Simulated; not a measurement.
# PdH3ZnYB2Ru3, a composed functional: a self-consistent calculation at fixed positions

Program: an electronic-structure code (development build), plane waves with its own PAW datasets. The cell is a stack of two films. It was generated, and needn't be a real material.

## Input

Lengths are in Å, energies in eV and positions fractional. Keys for the starting density, mixing and convergence are left out.

```yaml
crystal:
  lattice:
    - [3.247694, -0.001758, 0.0075]
    - [0.002814, -5.187499, 0.011327]
    - [0.01823, -0.017201, 7.941075]
  atoms:
    - { symbol: Pd, position: [0.164657, 0.515814, 0.077136], spin: 1.0 }
    - { symbol: H, position: [0.718776, 0.49976, 0.081589], spin: 0.0 }
    - { symbol: H, position: [0.144521, 0.286157, 0.212843], spin: 0.0 }
    - { symbol: H, position: [0.218997, 0.752302, 0.223446], spin: 0.0 }
    - { symbol: Zn, position: [0.701329, 0.984801, 0.086422], spin: 0.0 }
    - { symbol: "Y", position: [0.282811, 0.090888, 0.459024], spin: 0.0 }
    - { symbol: B, position: [0.265554, 0.100568, 0.866623], spin: 0.0 }
    - { symbol: B, position: [0.280596, 0.603691, 0.669022], spin: 0.0 }
    - { symbol: Ru, position: [0.800024, 0.592321, 0.455906], spin: 2.0 }
    - { symbol: Ru, position: [0.777054, 0.347786, 0.76494], spin: -2.0 }
    - { symbol: Ru, position: [0.817882, 0.850018, 0.751768], spin: -2.0 }
kpoints:
  mp_grid: { grid: [6, 4, 3], shift: [0.0, 0.0, 0.0] }
magnetization:
  spin_polarized: true
scf:
  occupations: { method: cold, width: 0.2529 }
hamiltonian:
  pseudopotentials: { kind: paw }
  xc:
    exchange: { pbe: { weight: 1.0, kappa: 0.781, mu: 0.2511 } }
    correlation: pbe
basis:
  ecutwfc: 420
```

## Result

- Free energy: -32255.6391 eV per cell, -2932.3308 eV per atom (its zero depends on the PAW datasets)
- Energy extrapolated to zero smearing: -32255.6458 eV per cell
- Valence electrons: 98
- k-points at the start of the run: 38
- Spin: collinear, with every site's spin moment under 0.01 μB

Electrons near each atom are the smooth valence density's integral over a sphere (radii in Å: Pd 1.40, H 0.66, Zn 1.40, Y 1.40, B 1.15, Ru 1.40). The spheres may overlap, only waves up to 11 Å⁻¹ are summed, and the values aren't ionic charges.

| Atom | Electrons |
|---|---|
| Pd 1 | 17.69 |
| H 2 | 0.81 |
| H 3 | 0.69 |
| H 4 | 0.62 |
| Zn 5 | 11.10 |
| Y 6 | 8.94 |
| B 7 | 2.79 |
| B 8 | 3.00 |
| Ru 9 | 15.04 |
| Ru 10 | 15.39 |
| Ru 11 | 15.45 |

Long-wave Fourier components of the smooth valence density, as its integral over the cell times exp(-iG·r), in electrons:

| h k l | d, Å | Re | Im |
|---|---|---|---|
| 0 0 1 | 7.941 | 4.12 | 11.4 |
| 0 1 0 | 5.188 | -10.1 | 5.35 |
| 0 1 1 | 4.352 | 2.15 | 0.52 |
| 0 1 -1 | 4.334 | -1.62 | -6.34 |
| 0 0 2 | 3.970 | 2.72 | -8.93 |
| 1 0 0 | 3.248 | 11.8 | 18.0 |
| 0 1 2 | 3.160 | -2.81 | 4.73 |
| 0 1 -2 | 3.146 | -8.97 | 0.80 |
| 1 0 1 | 3.011 | -14.8 | -1.92 |
| 1 0 -1 | 3.001 | 17.7 | -7.60 |
| 1 1 0 | 2.754 | -15.8 | 8.88 |
| 1 -1 0 | 2.751 | -3.42 | 1.33 |
| 0 0 3 | 2.647 | -11.5 | -43.2 |
| 1 1 1 | 2.607 | 6.45 | 28.5 |

This state isn't known to be the ground state.
